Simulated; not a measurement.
# MnS2Sr, PBE0: a self-consistent calculation at fixed positions

Program: an electronic-structure code (development build), plane waves with its own PAW datasets. The cell is a known structure type with other elements put in, at an estimated volume. It was generated, and needn't be a real material.

## Input

Lengths are in Å, energies in eV and positions fractional. Keys for the starting density, mixing and convergence are left out.

```yaml
crystal:
  lattice:
    - [3.65440761, 0.0, 0.0]
    - [-1.82720381, 3.16481231, 0.0]
    - [0.0, 0.0, 6.11112565]
  atoms:
    - { symbol: Mn, position: [0.0, 0.0, 0.0], spin: 4.5 }
    - { symbol: S, position: [0.3333, 0.6667, 0.25] }
    - { symbol: S, position: [0.6667, 0.3333, 0.75] }
    - { symbol: Sr, position: [0.0, 0.0, 0.5] }
kpoints:
  mp_grid: { grid: [6, 6, 3], shift: [0, 0, 0] }
magnetization:
  spin_polarized: true
scf:
  occupations: { method: fermi_dirac }
hamiltonian:
  pseudopotentials: { kind: paw }
  xc: pbe0
basis:
  ecutwfc: 420
```

## Result

- Free energy: -9254.6067 eV per cell, -2313.6517 eV per atom (its zero depends on the PAW datasets)
- Energy extrapolated to zero smearing: -9254.6067 eV per cell
- Valence electrons: 37
- k-points at the start of the run: 34
- Spin: collinear
- Total spin moment of the cell: about 5.0 μB

Electrons near each atom are the smooth valence density's integral over a sphere (radii in Å: Mn 1.40, S 1.32, Sr 1.40). The spheres may overlap, only waves up to 11 Å⁻¹ are summed, and the values aren't ionic charges. The spin moments are the program's own, from other spheres that don't overlap.

| Atom | Electrons | Spin moment, μB |
|---|---|---|
| Mn 1 | 13.96 | 4.45 |
| S 2 | 5.63 | 0.08 |
| S 3 | 5.63 | 0.08 |
| Sr 4 | 8.53 | 0.03 |

Long-wave Fourier components of the smooth valence density, as its integral over the cell times exp(-iG·r), in electrons:

| h k l | d, Å | Re | Im |
|---|---|---|---|
| 0 0 1 | 6.111 | 5.40 | 0.00 |
| 0 1 0 | 3.165 | 12.7 | 0.00 |
| 1 0 0 | 3.165 | 12.7 | 0.00 |
| 1 -1 0 | 3.165 | 12.7 | 0.00 |
| 0 0 2 | 3.056 | 9.55 | 0.00 |
| 0 1 1 | 2.810 | 9.77 | 0.00 |
| 0 1 -1 | 2.810 | 1.42 | 0.00 |
| 1 0 1 | 2.810 | 1.42 | 0.00 |
| 1 0 -1 | 2.810 | 9.77 | 0.00 |
| 1 -1 1 | 2.810 | 9.77 | 0.00 |
| 1 -1 -1 | 2.810 | 1.42 | 0.00 |
| 0 1 2 | 2.198 | 12.3 | 0.00 |
| 0 1 -2 | 2.198 | 12.5 | 0.00 |
| 1 0 2 | 2.198 | 12.5 | 0.00 |

This state isn't known to be the ground state.
